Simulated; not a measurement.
# NiTiO3, PBE0: a self-consistent calculation at fixed positions

Program: an electronic-structure code (development build), plane waves with its own PAW datasets. The cell is a known structure type with other elements put in, at an estimated volume. It was generated, and needn't be a real material.

## Input

Lengths are in Å, energies in eV and positions fractional. Keys for the starting density, mixing and convergence are left out.

```yaml
crystal:
  lattice:
    - [3.611138, 0.0, 0.0]
    - [0.0, 3.611138, 0.0]
    - [0.0, 0.0, 3.611138]
  atoms:
    - { symbol: Ni, position: [0.0, 0.0, 0.0], spin: 2.0 }
    - { symbol: Ti, position: [0.5, 0.5, 0.5], spin: -1.0 }
    - { symbol: O, position: [0.5, 0.0, 0.0] }
    - { symbol: O, position: [0.0, 0.5, 0.0] }
    - { symbol: O, position: [0.0, 0.0, 0.5] }
kpoints:
  mp_grid: { grid: [5, 5, 5], shift: [0, 0, 0] }
magnetization:
  spin_polarized: true
scf:
  occupations: { method: fermi_dirac }
hamiltonian:
  pseudopotentials: { kind: paw }
  xc: pbe0
basis:
  ecutwfc: 420
```

## Result

- Free energy: -10037.2663 eV per cell, -2007.4533 eV per atom (its zero depends on the PAW datasets)
- Energy extrapolated to zero smearing: -10037.2645 eV per cell
- Valence electrons: 48
- k-points at the start of the run: 10
- Spin: collinear
- Total spin moment of the cell: about 0.0 μB

Electrons near each atom are the smooth valence density's integral over a sphere (radii in Å: Ni 1.38, Ti 1.40, O 0.95). The spheres may overlap, only waves up to 11 Å⁻¹ are summed, and the values aren't ionic charges. The spin moments are the program's own, from other spheres that don't overlap.

| Atom | Electrons | Spin moment, μB |
|---|---|---|
| Ni 1 | 19.92 | 1.02 |
| Ti 2 | 10.25 | -0.93 |
| O 3 | 5.78 | -0.02 |
| O 4 | 5.78 | -0.02 |
| O 5 | 5.78 | 0.00 |

Long-wave Fourier components of the smooth valence density, as the integral over the cell of the density times exp(-iG·r), in electrons:

| h k l | d, Å | Re | Im |
|---|---|---|---|
| 0 0 1 | 3.611 | 11.3 | 0.00 |
| 0 1 0 | 3.611 | 11.4 | 0.00 |
| 1 0 0 | 3.611 | 11.4 | 0.00 |
| 0 1 1 | 2.554 | 14.5 | 0.00 |
| 0 1 -1 | 2.554 | 14.5 | 0.00 |
| 1 0 1 | 2.554 | 14.5 | 0.00 |
| 1 0 -1 | 2.554 | 14.5 | 0.00 |
| 1 1 0 | 2.554 | 14.4 | 0.00 |
| 1 -1 0 | 2.554 | 14.4 | 0.00 |
| 1 1 1 | 2.085 | -3.87 | 0.00 |
| 1 1 -1 | 2.085 | -3.87 | 0.00 |
| 1 -1 1 | 2.085 | -3.87 | 0.00 |
| 1 -1 -1 | 2.085 | -3.87 | 0.00 |
| 0 0 2 | 1.806 | 21.7 | 0.00 |

This state isn't known to be the ground state. A hybrid can settle in a wrong state on a partly filled d or f shell, so these values are doubtful.
